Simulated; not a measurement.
# TmCo3B2, PBE: a self-consistent calculation at fixed positions

Program: an electronic-structure code (development build), plane waves with its own PAW datasets. The cell is a known structure type with other elements put in, then strained and with its atoms displaced. It was generated, and needn't be a real material.

## Input

Lengths are in Å, energies in eV and positions fractional. Keys for the starting density, mixing and convergence are left out.

```yaml
crystal:
  lattice:
    - [2.28896, 4.251969, 0.052725]
    - [-2.589393, 4.425424, 0.077579]
    - [-0.015552, 0.047076, 3.169143]
  atoms:
    - { symbol: Tm, position: [0.993301, 0.002334, 0.99711] }
    - { symbol: Co, position: [0.492131, 0.503714, 0.505079] }
    - { symbol: Co, position: [0.501423, 0.996807, 0.48403] }
    - { symbol: Co, position: [0.004513, 0.495496, 0.490267] }
    - { symbol: B, position: [0.322211, 0.347441, 0.999679] }
    - { symbol: B, position: [0.676281, 0.664309, 0.005534] }
kpoints:
  mp_grid: { grid: [5, 4, 6], shift: [0.0, 0.0, 0.5] }
magnetization:
  spin_polarized: false
scf:
  occupations: { method: fermi_dirac }
  lower_state_search: "off"
hamiltonian:
  pseudopotentials: { kind: paw }
  xc: pbe
basis:
  ecutwfc: 420
```

## Result

- Free energy: -28603.7972 eV per cell, -4767.2995 eV per atom (its zero depends on the PAW datasets)
- Energy extrapolated to zero smearing: -28603.5376 eV per cell
- Valence electrons: 80
- k-points at the start of the run: 60
- Spin: not polarised

Electrons near each atom are the smooth valence density's integral over a sphere (radii in Å: Tm 1.40, Co 1.39, B 1.15). The spheres may overlap, only waves up to 11 Å⁻¹ are summed, and the values aren't ionic charges.

| Atom | Electrons |
|---|---|
| Tm 1 | 21.01 |
| Co 2 | 17.21 |
| Co 3 | 17.12 |
| Co 4 | 17.42 |
| B 5 | 2.95 |
| B 6 | 2.91 |

Long-wave Fourier components of the smooth valence density, as the integral over the cell of the density times exp(-iG·r), in electrons:

| h k l | d, Å | Re | Im |
|---|---|---|---|
| 0 1 0 | 4.377 | 1.90 | 0.03 |
| 1 1 0 | 4.329 | 2.02 | 0.81 |
| 1 0 0 | 4.123 | 2.27 | -0.23 |
| 0 0 1 | 3.168 | -19.6 | -1.45 |
| 0 1 1 | 2.594 | 24.9 | -0.90 |
| 1 1 1 | 2.593 | 24.7 | 2.80 |
| 1 2 0 | 2.563 | 4.61 | -0.05 |
| 0 1 -1 | 2.539 | 24.5 | 0.20 |
| 1 1 -1 | 2.522 | 24.4 | -2.26 |
| 1 0 1 | 2.520 | 24.6 | 1.72 |
| 1 0 -1 | 2.504 | 24.4 | 1.02 |
| 1 -1 0 | 2.435 | 4.23 | 2.63 |
| 2 1 0 | 2.410 | 4.20 | 0.39 |
| 0 2 0 | 2.188 | 42.8 | 0.21 |

This state isn't known to be the ground state. Spin polarisation was switched off, and a magnetic state may lie much lower.
